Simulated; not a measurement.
# Sm3Pt3Mg3, PBE +U: a self-consistent calculation at fixed positions

Program: an electronic-structure code (development build), plane waves with its own PAW datasets. The cell matches entry 7222779 of the Crystallography Open Database, at 1.003 times its volume per atom.

## Input

Lengths are in Å, energies in eV and positions fractional. Keys for the starting density, mixing and convergence are left out.

```yaml
crystal:
  lattice:
    - [7.44596808, 0.0, 0.0]
    - [-3.72298404, 6.44839453, 0.0]
    - [0.0, 0.0, 4.10183858]
  atoms:
    - { symbol: Sm, position: [0.4124, 0.0, 0.0] }
    - { symbol: Sm, position: [0.5876, 0.5876, 0.0] }
    - { symbol: Sm, position: [0.0, 0.4124, 0.0] }
    - { symbol: Pt, position: [0.0, 0.0, 0.0] }
    - { symbol: Mg, position: [0.7571, 0.0, 0.5] }
    - { symbol: Mg, position: [0.2429, 0.2429, 0.5] }
    - { symbol: Mg, position: [0.0, 0.7571, 0.5] }
    - { symbol: Pt, position: [0.3333, 0.6667, 0.5] }
    - { symbol: Pt, position: [0.6667, 0.3333, 0.5] }
kpoints:
  mp_grid: { grid: [3, 3, 5], shift: [0.0, 0.0, 0.5] }
magnetization:
  spin_polarized: true
scf:
  occupations: { method: cold, width: 0.2944 }
hamiltonian:
  pseudopotentials: { kind: paw }
  xc: pbe
  hubbard:
    projectors: all-electron-ortho-atomic
    sites: [{ species: Sm, l: f, u_eff: 6.39 }]
basis:
  ecutwfc: 420
```

## Result

- Free energy: -68079.0977 eV per cell, -7564.3442 eV per atom (its zero depends on the PAW datasets)
- Energy extrapolated to zero smearing: -68079.0910 eV per cell
- Valence electrons: 132
- k-points at the start of the run: 12
- Spin: collinear
- Total spin moment of the cell: about 18.3 μB

Electrons near each atom are the smooth valence density's integral over a sphere (radii in Å: Sm 1.40, Pt 1.40, Mg 1.40). The spheres may overlap, only waves up to 11 Å⁻¹ are summed, and the values aren't ionic charges. The spin moments are the program's own, from other spheres that don't overlap.

| Atom | Electrons | Spin moment, μB |
|---|---|---|
| Sm 1 | 13.92 | 5.85 |
| Sm 2 | 13.92 | 5.85 |
| Sm 3 | 13.92 | 5.85 |
| Pt 4 | 17.07 | -0.02 |
| Mg 5 | 9.09 | 0.01 |
| Mg 6 | 9.09 | 0.01 |
| Mg 7 | 9.09 | 0.01 |
| Pt 8 | 17.02 | -0.05 |
| Pt 9 | 17.02 | -0.05 |

Long-wave Fourier components of the smooth valence density, as its integral over the cell times exp(-iG·r), in electrons:

| h k l | d, Å | Re | Im |
|---|---|---|---|
| 1 -1 0 | 6.448 | 0.23 | 0.00 |
| 0 1 0 | 6.448 | 0.25 | 0.00 |
| 1 0 0 | 6.448 | 0.25 | 0.00 |
| 0 0 1 | 4.102 | -4.12 | 0.00 |
| 1 -2 0 | 3.723 | 18.5 | -5.63 |
| 2 -1 0 | 3.723 | 18.5 | 5.63 |
| 1 1 0 | 3.723 | 18.5 | -5.63 |
| 1 -1 1 | 3.461 | 9.33 | 0.00 |
| 1 -1 -1 | 3.461 | 9.33 | 0.00 |
| 0 1 1 | 3.461 | 9.32 | 0.00 |
| 0 1 -1 | 3.461 | 9.32 | 0.00 |
| 1 0 1 | 3.461 | 9.32 | 0.00 |
| 1 0 -1 | 3.461 | 9.32 | 0.00 |
| 2 -2 0 | 3.224 | 10.8 | 0.00 |

This state isn't known to be the ground state. An open f shell has many self-consistent states, and a run often ends in a higher one.
